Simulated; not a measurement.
# LaCu5, PBE: a self-consistent calculation at fixed positions

Program: an electronic-structure code (development build), plane waves with its own PAW datasets. The cell is a known structure type with other elements put in, then strained and with its atoms displaced. It was generated, and needn't be a real material.

## Input

Lengths are in Å, energies in eV and positions fractional. Keys for the starting density, mixing and convergence are left out.

```yaml
crystal:
  lattice:
    - [-0.008471, 3.58853, 3.582547]
    - [3.581775, 0.004988, 3.569088]
    - [3.592996, 3.586292, -0.006233]
  atoms:
    - { symbol: La, position: [0.008013, 0.014144, 0.985568] }
    - { symbol: Cu, position: [0.615177, 0.624083, 0.605107] }
    - { symbol: Cu, position: [0.09755, 0.617941, 0.64191] }
    - { symbol: Cu, position: [0.618967, 0.61461, 0.133119] }
    - { symbol: Cu, position: [0.650691, 0.134505, 0.605688] }
    - { symbol: Cu, position: [0.265266, 0.239552, 0.254739] }
kpoints:
  mp_grid: { grid: [4, 4, 4], shift: [0.0, 0.5, 0.0] }
magnetization:
  spin_polarized: false
scf:
  occupations: { method: fermi_dirac }
  lower_state_search: "off"
hamiltonian:
  pseudopotentials: { kind: paw }
  xc: pbe
basis:
  ecutwfc: 420
```

## Result

- Free energy: -39376.4994 eV per cell, -6562.7499 eV per atom (its zero depends on the PAW datasets)
- Energy extrapolated to zero smearing: -39376.4460 eV per cell
- Valence electrons: 106
- k-points at the start of the run: 32
- Spin: not polarised

Electrons near each atom are the smooth valence density's integral over a sphere (radii in Å: La 1.40, Cu 1.40). The spheres may overlap, only waves up to 11 Å⁻¹ are summed, and the values aren't ionic charges.

| Atom | Electrons |
|---|---|
| La 1 | 8.37 |
| Cu 2 | 18.69 |
| Cu 3 | 18.71 |
| Cu 4 | 18.69 |
| Cu 5 | 18.71 |
| Cu 6 | 18.32 |

Long-wave Fourier components of the smooth valence density, as its integral over the cell times exp(-iG·r), in electrons:

| h k l | d, Å | Re | Im |
|---|---|---|---|
| 1 0 0 | 4.149 | -15.8 | 9.24 |
| 0 0 1 | 4.146 | -19.4 | 4.91 |
| 1 1 1 | 4.136 | -17.5 | -5.67 |
| 0 1 0 | 4.128 | -17.9 | 4.19 |
| 0 1 1 | 3.592 | -10.5 | -0.42 |
| 1 0 1 | 3.585 | -8.85 | 2.43 |
| 1 1 0 | 3.579 | -7.73 | -0.89 |
| 1 0 -1 | 2.542 | 16.2 | -10.7 |
| 1 1 2 | 2.538 | 16.8 | -4.92 |
| 1 -1 0 | 2.536 | 16.2 | -2.03 |
| 2 1 1 | 2.535 | 16.5 | -11.7 |
| 0 1 -1 | 2.530 | 16.1 | 2.05 |
| 1 2 1 | 2.528 | 16.3 | 2.81 |
| 0 1 2 | 2.168 | 19.7 | 27.9 |

This state isn't known to be the ground state.
